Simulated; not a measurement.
# Hf4B4Mg2, PBE: a self-consistent calculation at fixed positions

Program: an electronic-structure code (development build), plane waves with its own PAW datasets. The cell is a known structure type with other elements put in, then strained and with its atoms displaced. It was generated, and needn't be a real material.

## Input

Lengths are in Å, energies in eV and positions fractional. Keys for the starting density, mixing and convergence are left out.

```yaml
crystal:
  lattice:
    - [6.615668, -0.038383, 0.029987]
    - [-0.038383, 6.618457, -0.0657]
    - [0.016409, -0.03595, 3.579343]
  atoms:
    - { symbol: Hf, position: [0.170183, 0.673166, 0.506477] }
    - { symbol: Hf, position: [0.326776, 0.168101, 0.506706] }
    - { symbol: Hf, position: [0.829593, 0.325409, 0.510356] }
    - { symbol: Hf, position: [0.671697, 0.827715, 0.503141] }
    - { symbol: B, position: [0.376385, 0.878727, 0.998693] }
    - { symbol: B, position: [0.127208, 0.378035, 0.005661] }
    - { symbol: B, position: [0.626029, 0.120589, 0.989849] }
    - { symbol: B, position: [0.87932, 0.626138, 0.001022] }
    - { symbol: Mg, position: [0.001882, 0.005911, 0.003077] }
    - { symbol: Mg, position: [0.497457, 0.501341, 0.994239] }
kpoints:
  mp_grid: { grid: [3, 3, 5], shift: [0.5, 0.0, 0.0] }
magnetization:
  spin_polarized: false
scf:
  occupations: { method: methfessel_paxton, width: 0.0343 }
  lower_state_search: "off"
hamiltonian:
  pseudopotentials: { kind: paw }
  xc: pbe
basis:
  ecutwfc: 420
```

## Result

- Free energy: -67359.3198 eV per cell, -6735.9320 eV per atom (its zero depends on the PAW datasets)
- Energy extrapolated to zero smearing: -67359.3195 eV per cell
- Valence electrons: 136
- k-points at the start of the run: 23
- Spin: not polarised

Electrons near each atom are the smooth valence density's integral over a sphere (radii in Å: Hf 1.40, B 1.15, Mg 1.40). The spheres may overlap, only waves up to 11 Å⁻¹ are summed, and the values aren't ionic charges.

| Atom | Electrons |
|---|---|
| Hf 1 | 23.90 |
| Hf 2 | 23.89 |
| Hf 3 | 23.89 |
| Hf 4 | 23.89 |
| B 5 | 2.61 |
| B 6 | 2.60 |
| B 7 | 2.60 |
| B 8 | 2.59 |
| Mg 9 | 9.24 |
| Mg 10 | 9.21 |

Long-wave Fourier components of the smooth valence density, as its integral over the cell times exp(-iG·r), in electrons:

| h k l | d, Å | Re | Im |
|---|---|---|---|
| 0 1 0 | 6.617 | 1.03 | 0.00 |
| 1 0 0 | 6.615 | 0.59 | -0.40 |
| 1 -1 0 | 4.705 | -7.08 | 0.43 |
| 1 1 0 | 4.652 | -6.74 | -0.85 |
| 0 0 1 | 3.579 | -54.5 | 3.44 |
| 0 2 0 | 3.309 | -26.1 | -1.40 |
| 2 0 0 | 3.308 | -25.7 | -0.17 |
| 0 1 -1 | 3.174 | -1.48 | 0.25 |
| 1 0 1 | 3.159 | -0.52 | -0.30 |
| 1 0 -1 | 3.136 | -0.28 | -0.01 |
| 0 1 1 | 3.122 | 0.05 | -0.96 |
| 1 -2 0 | 2.973 | 45.4 | -0.64 |
| 2 -1 0 | 2.972 | -47.6 | -0.11 |
| 1 2 0 | 2.946 | -47.1 | -1.57 |

This state isn't known to be the ground state.
